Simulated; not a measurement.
# K2H2Be, a composed functional: a self-consistent calculation at fixed positions

Program: an electronic-structure code (development build), plane waves with its own PAW datasets. The cell is a crystal's, with a point defect. It was generated, and needn't be a real material.

## Input

Lengths are in Å, energies in eV and positions fractional. Keys for the starting density, mixing and convergence are left out.

```yaml
crystal:
  lattice:
    - [4.108667, -0.066797, -0.065666]
    - [-0.066797, 4.095611, 0.032998]
    - [-0.106873, 0.053706, 6.382239]
  atoms:
    - { symbol: K, position: [0.999279, 0.507535, 0.158148] }
    - { symbol: K, position: [0.548204, 0.915501, 0.79734] }
    - { symbol: H, position: [0.039684, 0.951677, 0.019325] }
    - { symbol: H, position: [0.506016, 0.463661, 0.969903] }
    - { symbol: Be, position: [0.947339, 0.427489, 0.667794] }
kpoints:
  mp_grid: { grid: [5, 5, 3], shift: [0.0, 0.0, 0.0] }
magnetization:
  spin_polarized: false
scf:
  occupations: { method: cold, width: 0.1131 }
  lower_state_search: "off"
hamiltonian:
  pseudopotentials: { kind: paw }
  xc: { exchange: r2scan, correlation: pbesol }
basis:
  ecutwfc: 500
```

## Result

- Free energy: -3213.6170 eV per cell, -642.7234 eV per atom (its zero depends on the PAW datasets)
- Energy extrapolated to zero smearing: -3213.6170 eV per cell
- Valence electrons: 22
- k-points at the start of the run: 38
- Spin: not polarised

Electrons near each atom are the smooth valence density's integral over a sphere (radii in Å: K 1.40, H 0.66, Be 1.31). The spheres may overlap, only waves up to 11 Å⁻¹ are summed, and the values aren't ionic charges.

| Atom | Electrons |
|---|---|
| K 1 | 7.97 |
| K 2 | 7.99 |
| H 3 | 0.67 |
| H 4 | 0.66 |
| Be 5 | 1.18 |

Long-wave Fourier components of the smooth valence density, as its integral over the cell times exp(-iG·r), in electrons:

| h k l | d, Å | Re | Im |
|---|---|---|---|
| 0 0 1 | 6.379 | 7.87 | 2.26 |
| 1 0 0 | 4.105 | 1.20 | 1.99 |
| 0 1 0 | 4.094 | -1.71 | 3.11 |
| 1 0 -1 | 3.504 | 2.96 | 10.1 |
| 0 1 1 | 3.470 | -3.52 | 9.92 |
| 0 1 -1 | 3.421 | 0.98 | -7.50 |
| 1 0 1 | 3.403 | -0.67 | -9.53 |
| 0 0 2 | 3.190 | -5.06 | -2.26 |
| 1 -1 0 | 2.946 | -7.18 | 2.77 |
| 1 1 0 | 2.853 | -8.15 | -0.95 |
| 1 -1 -1 | 2.711 | 1.67 | -0.54 |
| 1 -1 1 | 2.640 | -5.07 | 0.99 |
| 1 1 -1 | 2.616 | -3.22 | 0.54 |
| 1 1 1 | 2.594 | -0.82 | -0.37 |

This state isn't known to be the ground state.
